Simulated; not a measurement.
# F6Ru2, PBE with spin-orbit coupling: a self-consistent calculation at fixed positions

Program: an electronic-structure code (development build), plane waves with its own PAW datasets. The cell is a known structure type with other elements put in, at an estimated volume. It was generated, and needn't be a real material.

## Input

Lengths are in Å, energies in eV and positions fractional. Keys for the starting density, mixing and convergence are left out.

```yaml
crystal:
  lattice:
    - [2.225156, -1.591883, -4.024419]
    - [0.0, 2.73594, -4.024419]
    - [3.09613, 1.591883, 4.024419]
  atoms:
    - { symbol: F, position: [0.917, 0.583, 0.75] }
    - { symbol: F, position: [0.25, 0.917, 0.75] }
    - { symbol: F, position: [0.583, 0.25, 0.75] }
    - { symbol: F, position: [0.083, 0.417, 0.25] }
    - { symbol: F, position: [0.75, 0.083, 0.25] }
    - { symbol: F, position: [0.417, 0.75, 0.25] }
    - { symbol: Ru, position: [0.0, 0.0, 0.0], spin: 2, spin_axis: [-0.96961, 0.12894, -0.20793] }
    - { symbol: Ru, position: [0.5, 0.5, 0.5], spin: 2, spin_axis: [-0.96961, 0.12894, -0.20793] }
kpoints:
  mp_grid: { grid: [5, 5, 4], shift: [0.5, 0.5, 0.0] }
magnetization:
  noncollinear: true
  spin_orbit: true
scf:
  occupations: { method: fermi_dirac, width: 0.0853 }
hamiltonian:
  pseudopotentials: { kind: paw_fr }
  xc: pbe
basis:
  ecutwfc: 420
```

## Result

- Free energy: -16606.5382 eV per cell, -2075.8173 eV per atom (its zero depends on the PAW datasets)
- Energy extrapolated to zero smearing: -16606.4836 eV per cell
- Valence electrons: 74
- k-points at the start of the run: 51
- Spin: spinor wavefunctions
- Total spin moment of the cell: about (-1.6, -0.8, -0.6) μB

Electrons near each atom are the smooth valence density's integral over a sphere (radii in Å: F 0.96, Ru 1.40). The spheres may overlap, only waves up to 11 Å⁻¹ are summed, and the values aren't ionic charges. The spin moments are the program's own, under a smooth weight round each atom that overlaps its neighbours', so an atom can show some of a neighbour's spin and they needn't add up to the total.

| Atom | Electrons | Spin moment (x, y, z), μB |
|---|---|---|
| F 1 | 6.74 | -0.11, -0.06, -0.04 |
| F 2 | 6.74 | -0.11, -0.06, -0.04 |
| F 3 | 6.74 | -0.11, -0.06, -0.04 |
| F 4 | 6.74 | -0.11, -0.06, -0.04 |
| F 5 | 6.74 | -0.11, -0.06, -0.04 |
| F 6 | 6.74 | -0.11, -0.06, -0.04 |
| Ru 7 | 15.53 | -0.57, -0.29, -0.20 |
| Ru 8 | 15.53 | -0.57, -0.29, -0.20 |

Long-wave Fourier components of the smooth valence density, as its integral over the cell times exp(-iG·r), in electrons:

| h k l | d, Å | Re | Im |
|---|---|---|---|
| 1 0 -1 | 3.579 | 21.6 | 0.00 |
| 0 1 -1 | 3.579 | 21.6 | 0.00 |
| 1 1 0 | 3.579 | 21.6 | 0.00 |
| 1 0 1 | 2.641 | 16.9 | 0.00 |
| 0 1 1 | 2.641 | 16.9 | 0.00 |
| 1 1 -2 | 2.641 | 16.9 | 0.00 |
| 1 -1 0 | 2.433 | 1.19 | 0.00 |
| 2 1 -1 | 2.433 | 1.19 | 0.00 |
| 1 2 -1 | 2.433 | 1.19 | 0.00 |
| 0 0 2 | 2.260 | -12.7 | 0.00 |
| 1 -1 -1 | 2.142 | -22.0 | 0.00 |
| 1 -1 1 | 2.142 | 22.0 | 0.00 |
| 2 1 0 | 2.142 | -22.0 | 0.00 |
| 2 1 -2 | 2.142 | 22.0 | 0.00 |

This state isn't known to be the ground state.
